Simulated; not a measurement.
# La4Au4Ge4, r2SCAN: a self-consistent calculation at fixed positions

Program: an electronic-structure code (development build), plane waves with its own PAW datasets. The cell is a slab in vacuum. It was generated, and needn't be a real material.

## Input

Lengths are in Å, energies in eV and positions fractional. Keys for the starting density, mixing and convergence are left out.

```yaml
crystal:
  lattice:
    - [8.071022, 0.0, 0.0]
    - [-0.010904, -4.384263, 0.0]
    - [0.0, 0.0, 23.47814754]
  atoms:
    - { symbol: La, position: [0.008405, 0.557606, 0.471626] }
    - { symbol: La, position: [0.019432, 0.096888, 0.63363755] }
    - { symbol: La, position: [0.500581, 0.561973, 0.47187185] }
    - { symbol: La, position: [0.508043, 0.084598, 0.63796122] }
    - { symbol: Au, position: [0.255303, 0.593218, 0.36203879] }
    - { symbol: Au, position: [0.252522, 0.087784, 0.52691343] }
    - { symbol: Au, position: [0.757977, 0.091792, 0.41478665] }
    - { symbol: Au, position: [0.753037, 0.574697, 0.57980471] }
    - { symbol: Ge, position: [0.775517, 0.594041, 0.36606795] }
    - { symbol: Ge, position: [0.786901, 0.084998, 0.52664027] }
    - { symbol: Ge, position: [0.287481, 0.090505, 0.41934678] }
    - { symbol: Ge, position: [0.287468, 0.589271, 0.58330889] }
kpoints:
  mp_grid: { grid: [3, 4, 1], shift: [0.5, 0.0, 0.0] }
magnetization:
  spin_polarized: false
scf:
  occupations: { method: cold, width: 0.0686 }
  lower_state_search: "off"
hamiltonian:
  pseudopotentials: { kind: paw }
  xc: r2scan
efield:
  axis: 3
  dipole_correction: true
basis:
  ecutwfc: 500
```

## Result

- Free energy: -94928.1256 eV per cell, -7910.6771 eV per atom (its zero depends on the PAW datasets)
- Energy extrapolated to zero smearing: -94928.1233 eV per cell
- Valence electrons: 176
- k-points at the start of the run: 7
- Spin: not polarised

Electrons near each atom are the smooth valence density's integral over a sphere (radii in Å: La 1.40, Au 1.40, Ge 1.40). The spheres may overlap, only waves up to 11 Å⁻¹ are summed, and the values aren't ionic charges.

| Atom | Electrons |
|---|---|
| La 1 | 8.19 |
| La 2 | 8.13 |
| La 3 | 8.19 |
| La 4 | 8.13 |
| Au 5 | 17.80 |
| Au 6 | 18.10 |
| Au 7 | 18.00 |
| Au 8 | 18.00 |
| Ge 9 | 12.87 |
| Ge 10 | 13.17 |
| Ge 11 | 13.07 |
| Ge 12 | 13.10 |

Long-wave Fourier components of the smooth valence density, as its integral over the cell times exp(-iG·r), in electrons:

| h k l | d, Å | Re | Im |
|---|---|---|---|
| 0 0 1 | 23.478 | -146 | -7.23 |
| 0 0 2 | 11.739 | 74.7 | 8.41 |
| 1 0 0 | 8.071 | -0.75 | -0.87 |
| 0 0 3 | 7.826 | -2.93 | -0.74 |
| 1 0 1 | 7.633 | -1.33 | -1.20 |
| 1 0 -1 | 7.633 | 2.21 | 1.27 |
| 1 0 2 | 6.651 | 1.83 | 2.31 |
| 1 0 -2 | 6.651 | -1.14 | 0.02 |
| 0 0 4 | 5.870 | -36.4 | -12.5 |
| 1 0 3 | 5.619 | -0.45 | 0.10 |
| 1 0 -3 | 5.619 | -2.25 | -0.65 |
| 1 0 4 | 4.747 | -0.70 | -5.81 |
| 1 0 -4 | 4.747 | 5.72 | -1.28 |
| 0 0 5 | 4.696 | 37.2 | 23.3 |

This state isn't known to be the ground state.
